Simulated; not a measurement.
# Ni2Cr4S8, PBE: a self-consistent calculation at fixed positions

Program: an electronic-structure code (development build), plane waves with its own PAW datasets. The cell is strained, with displaced atoms. It was generated, and needn't be a real material.

## Input

Lengths are in Å, energies in eV and positions fractional. Keys for the starting density, mixing and convergence are left out.

```yaml
crystal:
  lattice:
    - [-0.044377, 6.793801, -0.025717]
    - [6.017364, -0.038538, 0.011077]
    - [-2.926762, 1.737995, -5.644388]
  atoms:
    - { symbol: Ni, position: [0.235587, 0.548914, 0.034412] }
    - { symbol: Ni, position: [0.719147, 0.488153, 0.001327] }
    - { symbol: Cr, position: [0.105777, 0.78803, 0.534437] }
    - { symbol: Cr, position: [0.608842, 0.725102, 0.514118] }
    - { symbol: Cr, position: [0.353115, 0.224064, 0.524244] }
    - { symbol: Cr, position: [0.87656, 0.214039, 0.440373] }
    - { symbol: S, position: [0.452013, 0.505902, 0.232034] }
    - { symbol: S, position: [0.930343, 0.464803, 0.274638] }
    - { symbol: S, position: [0.075786, 0.527718, 0.732513] }
    - { symbol: S, position: [0.552707, 0.50752, 0.702607] }
    - { symbol: S, position: [0.177439, 0.94777, 0.252947] }
    - { symbol: S, position: [0.685304, 0.973568, 0.300757] }
    - { symbol: S, position: [0.295864, 0.035826, 0.799943] }
    - { symbol: S, position: [0.786423, 0.056705, 0.774887] }
kpoints:
  mp_grid: { grid: [3, 4, 3], shift: [0.0, 0.0, 0.5] }
magnetization:
  spin_polarized: false
scf:
  occupations: { method: fermi_dirac }
  lower_state_search: "off"
hamiltonian:
  pseudopotentials: { kind: paw }
  xc: pbe
basis:
  ecutwfc: 420
```

## Result

- Free energy: -32410.3751 eV per cell, -2315.0268 eV per atom (its zero depends on the PAW datasets)
- Energy extrapolated to zero smearing: -32410.0674 eV per cell
- Valence electrons: 140
- k-points at the start of the run: 19
- Spin: not polarised

Electrons near each atom are the smooth valence density's integral over a sphere (radii in Å: Ni 1.38, Cr 1.40, S 1.32). The spheres may overlap, only waves up to 11 Å⁻¹ are summed, and the values aren't ionic charges.

| Atom | Electrons |
|---|---|
| Ni 1 | 17.76 |
| Ni 2 | 17.81 |
| Cr 3 | 13.38 |
| Cr 4 | 13.71 |
| Cr 5 | 13.49 |
| Cr 6 | 13.92 |
| S 7 | 5.66 |
| S 8 | 5.48 |
| S 9 | 5.38 |
| S 10 | 5.56 |
| S 11 | 5.54 |
| S 12 | 5.60 |
| S 13 | 5.23 |
| S 14 | 5.29 |

Long-wave Fourier components of the smooth valence density, as the integral over the cell of the density times exp(-iG·r), in electrons:

| h k l | d, Å | Re | Im |
|---|---|---|---|
| 1 0 0 | 6.491 | -0.76 | -1.13 |
| 0 0 1 | 5.633 | -16.6 | -2.75 |
| 0 1 0 | 5.340 | -26.4 | 3.44 |
| 0 1 -1 | 5.275 | -31.9 | -1.02 |
| 1 0 1 | 5.057 | 0.51 | -4.69 |
| 1 -1 1 | 4.439 | -0.39 | 2.95 |
| 1 1 0 | 4.403 | 12.4 | -3.48 |
| 1 -1 0 | 3.892 | 0.18 | -1.88 |
| 1 1 -1 | 3.818 | 7.99 | 7.13 |
| 1 0 -1 | 3.742 | -4.75 | 2.54 |
| 2 0 1 | 3.259 | -24.4 | -3.62 |
| 2 0 0 | 3.245 | -25.5 | -9.65 |
| 0 1 1 | 3.207 | -31.8 | 4.89 |
| 1 1 1 | 3.201 | 3.53 | -2.26 |

This state isn't known to be the ground state. Spin polarisation was switched off, and a magnetic state may lie much lower.
